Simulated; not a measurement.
# NaTi4As2, PBE with spin-orbit coupling: a self-consistent calculation at fixed positions

Program: an electronic-structure code (development build), plane waves with its own PAW datasets. The cell is a crystal's, with a point defect. It was generated, and needn't be a real material.

## Input

Lengths are in Å, energies in eV and positions fractional. Keys for the starting density, mixing and convergence are left out.

```yaml
crystal:
  lattice:
    - [2.200778, 3.665518, 0.152253]
    - [-2.003728, 3.551751, 0.049388]
    - [0.193569, -2.112346, 10.806828]
  atoms:
    - { symbol: Na, position: [0.505661, 0.4984, 0.50035] }
    - { symbol: Ti, position: [0.076358, 0.09371, 0.285208] }
    - { symbol: Ti, position: [0.900609, 0.922717, 0.715707] }
    - { symbol: Ti, position: [0.28089, 0.316358, 0.89923] }
    - { symbol: Ti, position: [0.704966, 0.703521, 0.103767] }
    - { symbol: As, position: [0.213797, 0.21527, 0.659433] }
    - { symbol: As, position: [0.997889, 0.005558, 0.004428] }
kpoints:
  mp_grid: { grid: [5, 5, 2], shift: [0.0, 0.0, 0.5] }
magnetization:
  noncollinear: true
  spin_orbit: true
scf:
  occupations: { method: fermi_dirac }
hamiltonian:
  pseudopotentials: { kind: paw_fr }
  xc: pbe
basis:
  ecutwfc: 420
```

## Result

- Free energy: -21197.5937 eV per cell, -3028.2277 eV per atom (its zero depends on the PAW datasets)
- Energy extrapolated to zero smearing: -21197.4077 eV per cell
- Valence electrons: 87
- k-points at the start of the run: 25
- Spin: spinor wavefunctions, with every site's spin moment under 0.01 μB

Electrons near each atom are the smooth valence density's integral over a sphere (radii in Å: Na 1.40, Ti 1.40, As 1.40). The spheres may overlap, only waves up to 11 Å⁻¹ are summed, and the values aren't ionic charges.

| Atom | Electrons |
|---|---|
| Na 1 | 8.33 |
| Ti 2 | 10.41 |
| Ti 3 | 10.90 |
| Ti 4 | 10.79 |
| Ti 5 | 10.71 |
| As 6 | 14.39 |
| As 7 | 14.31 |

Long-wave Fourier components of the smooth valence density, as its integral over the cell times exp(-iG·r), in electrons:

| h k l | d, Å | Re | Im |
|---|---|---|---|
| 0 0 1 | 10.853 | 11.4 | 11.7 |
| 0 0 2 | 5.426 | 2.89 | -12.7 |
| 1 0 0 | 3.716 | 17.0 | -9.80 |
| 0 0 3 | 3.618 | 19.4 | 0.86 |
| 1 0 -1 | 3.566 | 0.36 | 3.52 |
| 1 1 -1 | 3.558 | 12.4 | 11.5 |
| 1 1 0 | 3.556 | 2.03 | -4.70 |
| 0 1 0 | 3.520 | 14.6 | -11.6 |
| 0 1 -1 | 3.474 | -0.90 | 4.11 |
| 1 0 1 | 3.467 | 21.1 | 6.95 |
| 0 1 1 | 3.236 | 18.7 | 7.17 |
| 1 1 -2 | 3.230 | 18.0 | -6.82 |
| 1 1 1 | 3.224 | -17.3 | -5.77 |
| 1 0 -2 | 3.134 | -17.9 | 5.28 |

A later search on this cell and these settings reached a state 29 meV per atom lower, so the state above isn't the ground state.
